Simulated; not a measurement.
# ThAg2, HSE06 with spin-orbit coupling: a self-consistent calculation at fixed positions

Program: an electronic-structure code (development build), plane waves with its own PAW datasets. The cell is strained, with displaced atoms. It was generated, and needn't be a real material.

## Input

Lengths are in Å, energies in eV and positions fractional. Keys for the starting density, mixing and convergence are left out.

```yaml
crystal:
  lattice:
    - [2.403529, 4.16437, -0.000357]
    - [-2.403406, 4.164298, 0.000713]
    - [-0.000742, 0.000143, 3.331914]
  atoms:
    - { symbol: Th, position: [0.95991, 0.012372, 0.998986] }
    - { symbol: Ag, position: [0.341349, 0.339259, 0.44996] }
    - { symbol: Ag, position: [0.630363, 0.69545, 0.545533] }
kpoints:
  mp_grid: { grid: [3, 3, 3], shift: [0, 0, 0] }
magnetization:
  noncollinear: true
  spin_orbit: true
scf:
  occupations: { method: fermi_dirac }
hamiltonian:
  pseudopotentials: { kind: paw_fr }
  xc: hse06
basis:
  ecutwfc: 420
```

## Result

The hybrid ran on the mesh above. Its free energy and density were then corrected to a 4×4×5 mesh, by adding the change that a PBE run showed between the two meshes.

- Free energy: -28454.1499 eV per cell, -9484.7166 eV per atom (its zero depends on the PAW datasets)
- Valence electrons: 50
- k-points at the start of the run: 14
- Spin: spinor wavefunctions, with every site's spin moment under 0.01 μB

Electrons near each atom are the smooth valence density's integral over a sphere (radii in Å: Th 1.40, Ag 1.40). The spheres may overlap, only waves up to 11 Å⁻¹ are summed, and the values aren't ionic charges.

| Atom | Electrons |
|---|---|
| Th 1 | 8.50 |
| Ag 2 | 18.24 |
| Ag 3 | 18.23 |

Long-wave Fourier components of the smooth valence density, as the integral over the cell of the density times exp(-iG·r), in electrons:

| h k l | d, Å | Re | Im |
|---|---|---|---|
| 1 1 0 | 4.164 | -7.13 | 1.38 |
| 1 0 0 | 4.163 | -12.5 | -0.06 |
| 0 1 0 | 4.163 | -6.86 | 0.95 |
| 0 0 1 | 3.332 | -21.5 | -0.34 |
| 0 1 1 | 2.602 | 5.96 | -0.51 |
| 1 0 -1 | 2.602 | 20.9 | 1.99 |
| 1 1 1 | 2.602 | 18.0 | 0.36 |
| 1 1 -1 | 2.602 | 6.03 | 0.31 |
| 1 0 1 | 2.601 | 10.4 | 1.47 |
| 0 1 -1 | 2.601 | 17.8 | -2.11 |
| 2 1 0 | 2.404 | 22.2 | 2.28 |
| 1 2 0 | 2.404 | 22.7 | -2.47 |
| 1 -1 0 | 2.404 | 21.9 | 4.68 |
| 2 2 0 | 2.082 | -9.51 | 0.90 |

This state isn't known to be the ground state.
